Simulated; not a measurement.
# Sn2S2Ni3, PBE: a self-consistent calculation at fixed positions

Program: an electronic-structure code (development build), plane waves with its own PAW datasets. The cell is strained, with displaced atoms. It was generated, and needn't be a real material.

## Input

Lengths are in Å, energies in eV and positions fractional. Keys for the starting density, mixing and convergence are left out.

```yaml
crystal:
  lattice:
    - [5.329727, 0.013825, -0.000951]
    - [2.621953, 4.642641, 0.001412]
    - [2.613079, 1.532434, 4.380848]
  atoms:
    - { symbol: Sn, position: [0.527229, 0.503952, 0.474511] }
    - { symbol: S, position: [0.182254, 0.188823, 0.209886] }
    - { symbol: S, position: [0.779205, 0.745186, 0.80978] }
    - { symbol: Sn, position: [0.007258, 0.986448, 0.988134] }
    - { symbol: Ni, position: [0.002344, 0.488695, 0.506679] }
    - { symbol: Ni, position: [0.520762, 0.98559, 0.502121] }
    - { symbol: Ni, position: [0.46613, 0.484793, 0.026052] }
kpoints:
  mp_grid: { grid: [4, 4, 4], shift: [0.5, 0.5, 0.5] }
magnetization:
  spin_polarized: false
scf:
  occupations: { method: fermi_dirac }
  lower_state_search: "off"
hamiltonian:
  pseudopotentials: { kind: paw }
  xc: pbe
basis:
  ecutwfc: 420
```

## Result

- Free energy: -31373.6779 eV per cell, -4481.9540 eV per atom (its zero depends on the PAW datasets)
- Energy extrapolated to zero smearing: -31373.6141 eV per cell
- Valence electrons: 94
- k-points at the start of the run: 32
- Spin: not polarised

Electrons near each atom are the smooth valence density's integral over a sphere (radii in Å: Sn 1.40, S 1.32, Ni 1.38). The spheres may overlap, only waves up to 11 Å⁻¹ are summed, and the values aren't ionic charges.

| Atom | Electrons |
|---|---|
| Sn 1 | 12.29 |
| S 2 | 5.43 |
| S 3 | 5.64 |
| Sn 4 | 12.36 |
| Ni 5 | 18.06 |
| Ni 6 | 17.96 |
| Ni 7 | 18.03 |

Long-wave Fourier components of the smooth valence density, as its integral over the cell times exp(-iG·r), in electrons:

| h k l | d, Å | Re | Im |
|---|---|---|---|
| 0 0 1 | 4.381 | -13.2 | -2.72 |
| 1 0 0 | 4.378 | -12.6 | 0.09 |
| 0 1 0 | 4.377 | -14.2 | 0.26 |
| 1 1 1 | 4.335 | 41.0 | 1.67 |
| 1 1 0 | 3.789 | -2.49 | 0.80 |
| 0 1 1 | 3.781 | -2.00 | 2.21 |
| 1 0 1 | 3.777 | -1.56 | -2.22 |
| 1 0 -1 | 2.687 | 6.25 | -9.12 |
| 0 1 -1 | 2.686 | 6.04 | -3.36 |
| 1 -1 0 | 2.681 | 6.00 | 3.07 |
| 1 2 1 | 2.666 | 4.00 | -1.54 |
| 2 1 1 | 2.665 | 4.29 | -2.37 |
| 1 1 2 | 2.663 | 3.35 | 3.62 |
| 1 1 -1 | 2.292 | 34.3 | 8.34 |

This state isn't known to be the ground state.
